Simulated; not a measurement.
# LiAlO2PdH3Eu, r2SCAN +U: a self-consistent calculation at fixed positions

Program: an electronic-structure code (development build), plane waves with its own PAW datasets. The cell is a stack of two films. It was generated, and needn't be a real material.

## Input

Lengths are in Å, energies in eV and positions fractional. Keys for the starting density, mixing and convergence are left out.

```yaml
crystal:
  lattice:
    - [4.511243, -0.002353, 0.007715]
    - [-0.399391, -3.235333, 0.045275]
    - [0.011805, -0.095451, 6.759807]
  atoms:
    - { symbol: Li, position: [0.30875, 0.691283, 0.20191] }
    - { symbol: Al, position: [0.869678, 0.971099, 0.066581] }
    - { symbol: O, position: [0.991652, 0.977485, 0.290691] }
    - { symbol: O, position: [0.58807, 0.321005, 0.125725] }
    - { symbol: Pd, position: [0.424624, 0.787805, 0.817627] }
    - { symbol: H, position: [0.877481, 0.758953, 0.841674] }
    - { symbol: H, position: [0.384061, 0.752022, 0.533735] }
    - { symbol: H, position: [0.414706, 0.240853, 0.798841] }
    - { symbol: Eu, position: [0.94471, 0.201118, 0.553307] }
kpoints:
  mp_grid: { grid: [4, 6, 3], shift: [0.5, 0.0, 0.5] }
magnetization:
  spin_polarized: false
scf:
  occupations: { method: methfessel_paxton, width: 0.0323 }
hamiltonian:
  pseudopotentials: { kind: paw }
  xc: r2scan
  hubbard:
    projectors: all-electron-ortho-atomic
    sites:
      - { species: Eu, l: f, u_eff: 4.98 }
      - { species: Pd, l: d, u_eff: 2.88 }
basis:
  ecutwfc: 500
```

## Result

- Free energy: -17690.4771 eV per cell, -1965.6086 eV per atom (its zero depends on the PAW datasets)
- Energy extrapolated to zero smearing: -17690.4770 eV per cell
- Valence electrons: 56
- k-points at the start of the run: 36
- Spin: not polarised

Electrons near each atom are the smooth valence density's integral over a sphere (radii in Å: Li 1.40, Al 1.40, O 0.95, Pd 1.40, H 0.66, Eu 1.40). The spheres may overlap, only waves up to 11 Å⁻¹ are summed, and the values aren't ionic charges.

| Atom | Electrons |
|---|---|
| Li 1 | 3.43 |
| Al 2 | 3.59 |
| O 3 | 5.96 |
| O 4 | 5.68 |
| Pd 5 | 17.69 |
| H 6 | 0.68 |
| H 7 | 0.62 |
| H 8 | 0.80 |
| Eu 9 | 14.87 |

Eigenvalues of the Hubbard occupation matrices (for one spin):

- Pd 5 4d: 0.86 0.94 0.96 0.97 0.98
- Eu 9 4f: 0.01 0.02 0.02 0.03 1.00 1.00 1.00

Long-wave Fourier components of the smooth valence density, as its integral over the cell times exp(-iG·r), in electrons:

| h k l | d, Å | Re | Im |
|---|---|---|---|
| 0 0 1 | 6.758 | -1.89 | 8.70 |
| 1 0 0 | 4.478 | -1.32 | -0.93 |
| 1 0 1 | 3.744 | -13.3 | -12.7 |
| 1 0 -1 | 3.721 | -23.3 | 5.51 |
| 0 0 2 | 3.379 | -6.05 | -0.25 |
| 0 1 0 | 3.235 | 8.77 | 1.47 |
| 0 1 1 | 2.950 | -11.9 | 11.1 |
| 0 1 -1 | 2.886 | 4.11 | 8.84 |
| 1 -1 0 | 2.789 | -4.40 | 13.3 |
| 1 0 2 | 2.706 | 15.8 | 0.53 |
| 1 0 -2 | 2.688 | 2.95 | 12.2 |
| 1 -1 -1 | 2.596 | 7.88 | 0.34 |
| 1 -1 1 | 2.560 | -14.2 | -15.8 |
| 1 1 0 | 2.482 | 15.7 | -12.2 |

This state isn't known to be the ground state.
